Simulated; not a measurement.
# Pd2, r2SCAN +U with spin-orbit coupling: a self-consistent calculation at fixed positions

Program: an electronic-structure code (development build), plane waves with its own PAW datasets. The cell is a crystal's, with a point defect. It was generated, and needn't be a real material.

## Input

Lengths are in Å, energies in eV and positions fractional. Keys for the starting density, mixing and convergence are left out.

```yaml
crystal:
  lattice:
    - [0.022003, 4.078869, 0.006244]
    - [4.175352, 0.022003, -0.083641]
    - [2.198848, 2.042957, -4.78088]
  atoms:
    - { symbol: Pd, position: [0.779655, 0.257478, 0.494902], spin: 1, spin_axis: [0.38953, 0.36191, -0.84693] }
    - { symbol: Pd, position: [0.249205, 0.736615, 0.476535], spin: -1, spin_axis: [0.38953, 0.36191, -0.84693] }
kpoints:
  mp_grid: { grid: [5, 5, 4], shift: [0.5, 0.5, 0.0] }
magnetization:
  noncollinear: true
  spin_orbit: true
scf:
  occupations: { method: fermi_dirac }
hamiltonian:
  pseudopotentials: { kind: paw_fr }
  xc: r2scan
  hubbard:
    projectors: all-electron-ortho-atomic
    sites: [{ species: Pd, l: d, u_eff: 1.55 }]
basis:
  ecutwfc: 500
```

## Result

- Free energy: -13952.2039 eV per cell, -6976.1020 eV per atom (its zero depends on the PAW datasets)
- Energy extrapolated to zero smearing: -13952.1478 eV per cell
- Valence electrons: 36
- k-points at the start of the run: 100
- Spin: spinor wavefunctions, with every site's spin moment under 0.01 μB

Electrons near each atom are the smooth valence density's integral over a sphere (radii in Å: Pd 1.40). The spheres may overlap, only waves up to 11 Å⁻¹ are summed, and the values aren't ionic charges.

| Atom | Electrons |
|---|---|
| Pd 1 | 16.95 |
| Pd 2 | 16.95 |

Eigenvalues of the Hubbard occupation matrices (spin and orbital together):

- Pd 1 4d: 0.89 0.89 0.95 0.95 0.97 0.97 0.99 0.99 0.99 0.99
- Pd 2 4d: 0.89 0.89 0.95 0.95 0.97 0.97 0.99 0.99 0.99 0.99

Long-wave Fourier components of the smooth valence density, as its integral over the cell times exp(-iG·r), in electrons:

| h k l | d, Å | Re | Im |
|---|---|---|---|
| 0 0 1 | 4.739 | -29.7 | -2.67 |
| 0 1 1 | 3.878 | 3.39 | 0.37 |
| 0 1 0 | 3.762 | -1.81 | -0.03 |
| 1 0 0 | 3.751 | 2.61 | -0.24 |
| 1 0 1 | 3.742 | -4.15 | 0.00 |
| 1 1 1 | 2.933 | -22.4 | -0.40 |
| 1 -1 0 | 2.901 | -22.6 | 2.48 |
| 0 1 2 | 2.570 | -3.62 | -0.73 |
| 1 1 2 | 2.524 | 19.2 | 2.07 |
| 1 -1 -1 | 2.509 | 19.6 | -3.94 |
| 1 0 -1 | 2.502 | -0.78 | 0.14 |
| 1 0 2 | 2.494 | 4.16 | 0.37 |
| 0 1 -1 | 2.470 | 0.18 | -0.01 |
| 1 1 0 | 2.465 | 19.3 | -1.39 |

This state isn't known to be the ground state.
